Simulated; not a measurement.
# Ag2I6Ta2, r2SCAN: a self-consistent calculation at fixed positions

Program: an electronic-structure code (development build), plane waves with its own PAW datasets. The cell is a known structure type with other elements put in, at an estimated volume. It was generated, and needn't be a real material.

## Input

Lengths are in Å, energies in eV and positions fractional. Keys for the starting density, mixing and convergence are left out.

```yaml
crystal:
  lattice:
    - [4.015952, 0.0, 0.0]
    - [2.007976, -8.364316, 0.0]
    - [0.0, 0.0, -9.218784]
  atoms:
    - { symbol: Ag, position: [0.998, 0.004, 0.75] }
    - { symbol: Ag, position: [0.002, 0.996, 0.25] }
    - { symbol: I, position: [0.893, 0.214, 0.015] }
    - { symbol: I, position: [0.107, 0.786, 0.515] }
    - { symbol: I, position: [0.675, 0.65, 0.836] }
    - { symbol: I, position: [0.325, 0.35, 0.336] }
    - { symbol: Ta, position: [0.2621, 0.4758, 0.012] }
    - { symbol: Ta, position: [0.7379, 0.5242, 0.512] }
    - { symbol: I, position: [0.668, 0.664, 0.186] }
    - { symbol: I, position: [0.332, 0.336, 0.686] }
kpoints:
  mp_grid: { grid: [5, 2, 2], shift: [0.0, 0.0, 0.5] }
magnetization:
  spin_polarized: false
scf:
  occupations: { method: fermi_dirac, width: 0.0163 }
  lower_state_search: "off"
hamiltonian:
  pseudopotentials: { kind: paw }
  xc: r2scan
basis:
  ecutwfc: 500
```

## Result

- Free energy: -80260.4364 eV per cell, -8026.0436 eV per atom (its zero depends on the PAW datasets)
- Energy extrapolated to zero smearing: -80260.4296 eV per cell
- Valence electrons: 166
- k-points at the start of the run: 6
- Spin: not polarised

Electrons near each atom are the smooth valence density's integral over a sphere (radii in Å: Ag 1.40, I 1.40, Ta 1.40). The spheres may overlap, only waves up to 11 Å⁻¹ are summed, and the values aren't ionic charges.

| Atom | Electrons |
|---|---|
| Ag 1 | 17.87 |
| Ag 2 | 17.87 |
| I 3 | 15.12 |
| I 4 | 15.12 |
| I 5 | 15.13 |
| I 6 | 15.13 |
| Ta 7 | 10.90 |
| Ta 8 | 10.90 |
| I 9 | 15.12 |
| I 10 | 15.12 |

Long-wave Fourier components of the smooth valence density, as its integral over the cell times exp(-iG·r), in electrons:

| h k l | d, Å | Re | Im |
|---|---|---|---|
| 0 1 0 | 8.364 | -14.9 | 0.00 |
| 0 1 1 | 6.195 | 0.73 | -9.59 |
| 0 1 -1 | 6.195 | -0.73 | -9.59 |
| 0 0 2 | 4.609 | -17.8 | -3.49 |
| 0 2 0 | 4.182 | 4.62 | 0.00 |
| 0 1 2 | 4.037 | -25.5 | -2.18 |
| 0 1 -2 | 4.037 | -25.5 | 2.18 |
| 1 0 0 | 3.905 | 24.1 | 0.00 |
| 1 1 0 | 3.905 | 24.1 | 0.00 |
| 0 2 1 | 3.809 | 0.91 | -25.6 |
| 0 2 -1 | 3.809 | -0.91 | -25.6 |
| 1 0 1 | 3.596 | 0.67 | 17.2 |
| 1 0 -1 | 3.596 | -0.67 | 17.2 |
| 1 1 1 | 3.596 | -0.68 | -17.2 |

This state isn't known to be the ground state.
